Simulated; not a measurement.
# O8Se4, r2SCAN: a self-consistent calculation at fixed positions

Program: an electronic-structure code (development build), plane waves with its own PAW datasets. The cell is a slab in vacuum. It was generated, and needn't be a real material.

## Input

Lengths are in Å, energies in eV and positions fractional. Keys for the starting density, mixing and convergence are left out.

```yaml
crystal:
  lattice:
    - [4.585417, 0.0, 0.0]
    - [-0.14149, -5.027721, 0.0]
    - [0.0, 0.0, 17.386349]
  atoms:
    - { symbol: O, position: [0.150893, 0.236701, 0.038771] }
    - { symbol: O, position: [0.851909, 0.7846, 0.261579] }
    - { symbol: O, position: [0.148333, 0.758568, 0.039434] }
    - { symbol: O, position: [0.856291, 0.275052, 0.253736] }
    - { symbol: O, position: [0.615871, 0.513508, 0.0924] }
    - { symbol: O, position: [0.375699, 0.521958, 0.30695] }
    - { symbol: O, position: [0.741804, 0.031246, 0.403644] }
    - { symbol: O, position: [0.251435, 0.021364, 0.182372] }
    - { symbol: Se, position: [0.262403, 0.513892, 0.109409] }
    - { symbol: Se, position: [0.751191, 0.530142, 0.32458] }
    - { symbol: Se, position: [0.136226, 0.047776, 0.271161] }
    - { symbol: Se, position: [0.881299, 0.016656, 0.056494] }
kpoints:
  mp_grid: { grid: [4, 4, 1], shift: [0.0, 0.5, 0.0] }
magnetization:
  spin_polarized: false
scf:
  occupations: { method: fermi_dirac, width: 0.02 }
  lower_state_search: "off"
hamiltonian:
  pseudopotentials: { kind: paw }
  xc: r2scan
basis:
  ecutwfc: 500
```

## Result

- Free energy: -26442.1566 eV per cell, -2203.5131 eV per atom (its zero depends on the PAW datasets)
- Energy extrapolated to zero smearing: -26442.1341 eV per cell
- Valence electrons: 112
- k-points at the start of the run: 8
- Spin: not polarised

Electrons near each atom are the smooth valence density's integral over a sphere (radii in Å: O 0.95, Se 1.40). The spheres may overlap, only waves up to 11 Å⁻¹ are summed, and the values aren't ionic charges.

| Atom | Electrons |
|---|---|
| O 1 | 5.81 |
| O 2 | 5.81 |
| O 3 | 5.72 |
| O 4 | 5.77 |
| O 5 | 5.73 |
| O 6 | 5.64 |
| O 7 | 5.22 |
| O 8 | 5.77 |
| Se 9 | 16.03 |
| Se 10 | 15.98 |
| Se 11 | 16.31 |
| Se 12 | 15.72 |

Long-wave Fourier components of the smooth valence density, as its integral over the cell times exp(-iG·r), in electrons:

| h k l | d, Å | Re | Im |
|---|---|---|---|
| 0 0 1 | 17.386 | 29.0 | -77.4 |
| 0 0 2 | 8.693 | -14.1 | -13.3 |
| 0 0 3 | 5.795 | 28.9 | -12.4 |
| 0 1 0 | 5.028 | 0.76 | -2.28 |
| 0 1 1 | 4.830 | 0.49 | 1.81 |
| 0 1 -1 | 4.830 | 4.00 | -2.89 |
| 1 0 0 | 4.584 | 21.6 | -1.26 |
| 1 0 1 | 4.432 | 10.5 | -29.9 |
| 1 0 -1 | 4.432 | 11.2 | -3.97 |
| 0 1 2 | 4.352 | 2.63 | 0.55 |
| 0 1 -2 | 4.352 | 4.24 | 1.94 |
| 0 0 4 | 4.347 | 5.83 | -46.7 |
| 1 0 2 | 4.054 | -22.5 | -4.44 |
| 1 0 -2 | 4.054 | 20.9 | 3.85 |

This state isn't known to be the ground state.
